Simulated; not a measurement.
# Cs3In2Br2O5, PBE: a self-consistent calculation at fixed positions

Program: an electronic-structure code (development build), plane waves with its own PAW datasets. The cell is a known structure type with other elements put in, at an estimated volume. It was generated, and needn't be a real material.

## Input

Lengths are in Å, energies in eV and positions fractional. Keys for the starting density, mixing and convergence are left out.

```yaml
crystal:
  lattice:
    - [0.0, 4.432053, 0.0]
    - [4.432053, 0.0, 0.0]
    - [2.216026, 2.216026, -13.46679]
  atoms:
    - { symbol: Cs, position: [0.5, 0.5, 0.0] }
    - { symbol: Cs, position: [0.3448, 0.3448, 0.3104] }
    - { symbol: Cs, position: [0.6552, 0.6552, 0.6896] }
    - { symbol: In, position: [0.0794, 0.0794, 0.8412] }
    - { symbol: In, position: [0.9206, 0.9206, 0.1588] }
    - { symbol: Br, position: [0.2048, 0.2048, 0.5904] }
    - { symbol: Br, position: [0.7952, 0.7952, 0.4096] }
    - { symbol: O, position: [0.5896, 0.0896, 0.8208] }
    - { symbol: O, position: [0.0896, 0.5896, 0.8208] }
    - { symbol: O, position: [0.4104, 0.9104, 0.1792] }
    - { symbol: O, position: [0.9104, 0.4104, 0.1792] }
    - { symbol: O, position: [0.0, 0.0, 0.0] }
kpoints:
  mp_grid: { grid: [4, 4, 2], shift: [0.5, 0.5, 0.5] }
magnetization:
  spin_polarized: false
scf:
  occupations: { method: fermi_dirac }
  lower_state_search: "off"
hamiltonian:
  pseudopotentials: { kind: paw }
  xc: pbe
total_charge: -1
basis:
  ecutwfc: 420
```

## Result

- Free energy: -36605.3488 eV per cell, -3050.4457 eV per atom (its zero depends on the PAW datasets)
- Energy extrapolated to zero smearing: -36605.1303 eV per cell
- Valence electrons: 98
- k-points at the start of the run: 10
- Spin: not polarised

Electrons near each atom are the smooth valence density's integral over a sphere (radii in Å: Cs 1.40, In 1.40, Br 1.40, O 0.95). The spheres may overlap, only waves up to 11 Å⁻¹ are summed, and the values aren't ionic charges.

| Atom | Electrons |
|---|---|
| Cs 1 | 6.74 |
| Cs 2 | 6.78 |
| Cs 3 | 6.78 |
| In 4 | 11.43 |
| In 5 | 11.43 |
| Br 6 | 6.07 |
| Br 7 | 6.07 |
| O 8 | 5.53 |
| O 9 | 5.53 |
| O 10 | 5.53 |
| O 11 | 5.53 |
| O 12 | 5.58 |

Long-wave Fourier components of the smooth valence density, as its integral over the cell times exp(-iG·r), in electrons:

| h k l | d, Å | Re | Im |
|---|---|---|---|
| 0 0 1 | 13.467 | 20.6 | 0.00 |
| 0 0 2 | 6.733 | -16.2 | 0.00 |
| 0 0 3 | 4.489 | -18.4 | 0.00 |
| 0 1 0 | 4.373 | 13.7 | 0.00 |
| 0 1 1 | 4.373 | 13.7 | 0.00 |
| 1 0 0 | 4.373 | 13.7 | 0.00 |
| 1 0 1 | 4.373 | 13.7 | 0.00 |
| 0 1 2 | 3.974 | 4.59 | 0.00 |
| 0 1 -1 | 3.974 | 4.59 | 0.00 |
| 1 0 2 | 3.974 | 4.59 | 0.00 |
| 1 0 -1 | 3.974 | 4.59 | 0.00 |
| 0 1 3 | 3.422 | -6.22 | 0.00 |
| 0 1 -2 | 3.422 | -6.22 | 0.00 |
| 1 0 3 | 3.422 | -6.22 | 0.00 |

This state isn't known to be the ground state.
